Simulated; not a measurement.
# Sm2P2, PBE +U: a self-consistent calculation at fixed positions

Program: an electronic-structure code (development build), plane waves with its own PAW datasets. The cell matches entry 9008718 of the Crystallography Open Database, at 0.969 times its volume per atom.

## Input

Lengths are in Å, energies in eV and positions fractional. Keys for the starting density, mixing and convergence are left out.

```yaml
crystal:
  lattice:
    - [0.0, 2.84940683, 2.84940683]
    - [2.84940683, 0.0, 2.84940683]
    - [5.69881366, 5.69881366, 0.0]
  atoms:
    - { symbol: Sm, position: [0.0, 0.0, 0.0], spin: 5.0 }
    - { symbol: Sm, position: [0.0, 0.0, 0.5], spin: -5.0 }
    - { symbol: P, position: [0.5, 0.5, 0.25] }
    - { symbol: P, position: [0.5, 0.5, 0.75] }
kpoints:
  mp_grid: { grid: [6, 6, 3], shift: [0.0, 0.0, 0.5] }
magnetization:
  spin_polarized: true
scf:
  occupations: { method: gaussian, width: 0.231 }
hamiltonian:
  pseudopotentials: { kind: paw }
  xc: pbe
  hubbard:
    projectors: all-electron-ortho-atomic
    sites: [{ species: Sm, l: f, u_eff: 6.0 }]
basis:
  ecutwfc: 420
```

## Result

- Free energy: -18003.7049 eV per cell, -4500.9262 eV per atom (its zero depends on the PAW datasets)
- Energy extrapolated to zero smearing: -18003.6989 eV per cell
- Valence electrons: 42
- k-points at the start of the run: 56 (the crystal's symmetry wasn't imposed)
- Spin: collinear
- Total spin moment of the cell: about 0.0 μB

Electrons near each atom are the smooth valence density's integral over a sphere (radii in Å: Sm 1.40, P 1.39). The spheres may overlap, only waves up to 11 Å⁻¹ are summed, and the values aren't ionic charges. The spin moments are the program's own, from other spheres that don't overlap.

| Atom | Electrons | Spin moment, μB |
|---|---|---|
| Sm 1 | 13.64 | 5.04 |
| Sm 2 | 13.64 | -5.04 |
| P 3 | 4.66 | 0.00 |
| P 4 | 4.66 | 0.00 |

Long-wave Fourier components of the smooth valence density, as its integral over the cell times exp(-iG·r), in electrons:

| h k l | d, Å | Re | Im |
|---|---|---|---|
| 0 0 2 | 3.290 | 14.2 | 0.00 |
| 0 1 0 | 3.290 | 14.2 | 0.00 |
| 1 0 0 | 3.290 | 14.2 | 0.00 |
| 1 1 2 | 3.290 | 14.2 | 0.00 |
| 0 1 2 | 2.849 | 19.5 | 0.00 |
| 1 0 2 | 2.849 | 19.5 | 0.00 |
| 1 1 0 | 2.849 | 19.5 | 0.00 |
| 0 1 -2 | 2.015 | 10.8 | 0.00 |
| 1 0 -2 | 2.015 | 10.8 | 0.00 |
| 1 1 4 | 2.015 | 10.8 | 0.00 |
| 1 2 2 | 2.015 | 10.8 | 0.00 |
| 1 -1 0 | 2.015 | 10.8 | 0.00 |
| 2 1 2 | 2.015 | 10.8 | 0.00 |
| 1 1 -2 | 1.718 | 7.56 | 0.00 |

This state isn't known to be the ground state. An open f shell has many self-consistent states, and a run often ends in a higher one.
